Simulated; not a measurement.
# B4Tm2CaAg2Si2, PBE: a self-consistent calculation at fixed positions

Program: an electronic-structure code (development build), plane waves with its own PAW datasets. The cell is a stack of two films. It was generated, and needn't be a real material.

## Input

Lengths are in Å, energies in eV and positions fractional. Keys for the starting density, mixing and convergence are left out.

```yaml
crystal:
  lattice:
    - [4.161383, -0.002112, -0.008712]
    - [-0.001984, 3.924248, -0.014599]
    - [-0.024141, -0.043058, 11.560592]
  atoms:
    - { symbol: B, position: [0.589707, 0.467904, 0.174364] }
    - { symbol: B, position: [0.601558, 0.965567, 0.369262] }
    - { symbol: B, position: [0.553055, 0.474378, 0.045781] }
    - { symbol: B, position: [0.520781, 0.035223, 0.224477] }
    - { symbol: Tm, position: [0.080547, 0.922917, 0.101701] }
    - { symbol: Tm, position: [0.062717, 0.47196, 0.295048] }
    - { symbol: Ca, position: [0.384213, 0.811417, 0.873485] }
    - { symbol: Ag, position: [0.87656, 0.82956, 0.617795] }
    - { symbol: Ag, position: [0.3907, 0.344133, 0.616398] }
    - { symbol: Si, position: [0.378067, 0.869584, 0.482929] }
    - { symbol: Si, position: [0.880535, 0.292581, 0.720187] }
kpoints:
  mp_grid: { grid: [4, 5, 2], shift: [0.5, 0.5, 0.0] }
magnetization:
  spin_polarized: false
scf:
  occupations: { method: fermi_dirac }
  lower_state_search: "off"
hamiltonian:
  pseudopotentials: { kind: paw }
  xc: pbe
basis:
  ecutwfc: 420
```

## Result

- Free energy: -44710.5774 eV per cell, -4064.5979 eV per atom (its zero depends on the PAW datasets)
- Energy extrapolated to zero smearing: -44710.2478 eV per cell
- Valence electrons: 114
- k-points at the start of the run: 20
- Spin: not polarised

Electrons near each atom are the smooth valence density's integral over a sphere (radii in Å: B 1.15, Tm 1.40, Ca 1.40, Ag 1.40, Si 1.40). The spheres may overlap, only waves up to 11 Å⁻¹ are summed, and the values aren't ionic charges.

| Atom | Electrons |
|---|---|
| B 1 | 3.23 |
| B 2 | 3.08 |
| B 3 | 2.89 |
| B 4 | 2.92 |
| Tm 5 | 21.05 |
| Tm 6 | 21.00 |
| Ca 7 | 8.46 |
| Ag 8 | 18.48 |
| Ag 9 | 18.42 |
| Si 10 | 3.97 |
| Si 11 | 3.78 |

Long-wave Fourier components of the smooth valence density, as its integral over the cell times exp(-iG·r), in electrons:

| h k l | d, Å | Re | Im |
|---|---|---|---|
| 0 0 1 | 11.560 | -10.8 | -8.21 |
| 0 0 2 | 5.780 | -9.86 | -35.9 |
| 1 0 0 | 4.161 | 19.4 | -16.4 |
| 0 1 0 | 3.924 | 0.28 | 11.0 |
| 1 0 -1 | 3.921 | 13.1 | 15.4 |
| 1 0 1 | 3.910 | -4.13 | -30.3 |
| 0 0 3 | 3.853 | 19.0 | 20.2 |
| 0 1 -1 | 3.724 | 16.7 | 2.66 |
| 0 1 1 | 3.708 | 13.5 | 16.3 |
| 1 0 -2 | 3.384 | -11.3 | 9.99 |
| 1 0 2 | 3.370 | -8.75 | -8.13 |
| 0 1 -2 | 3.258 | 14.3 | 22.8 |
| 0 1 2 | 3.236 | 19.3 | -9.04 |
| 0 0 4 | 2.890 | -34.3 | -25.7 |

This state isn't known to be the ground state.
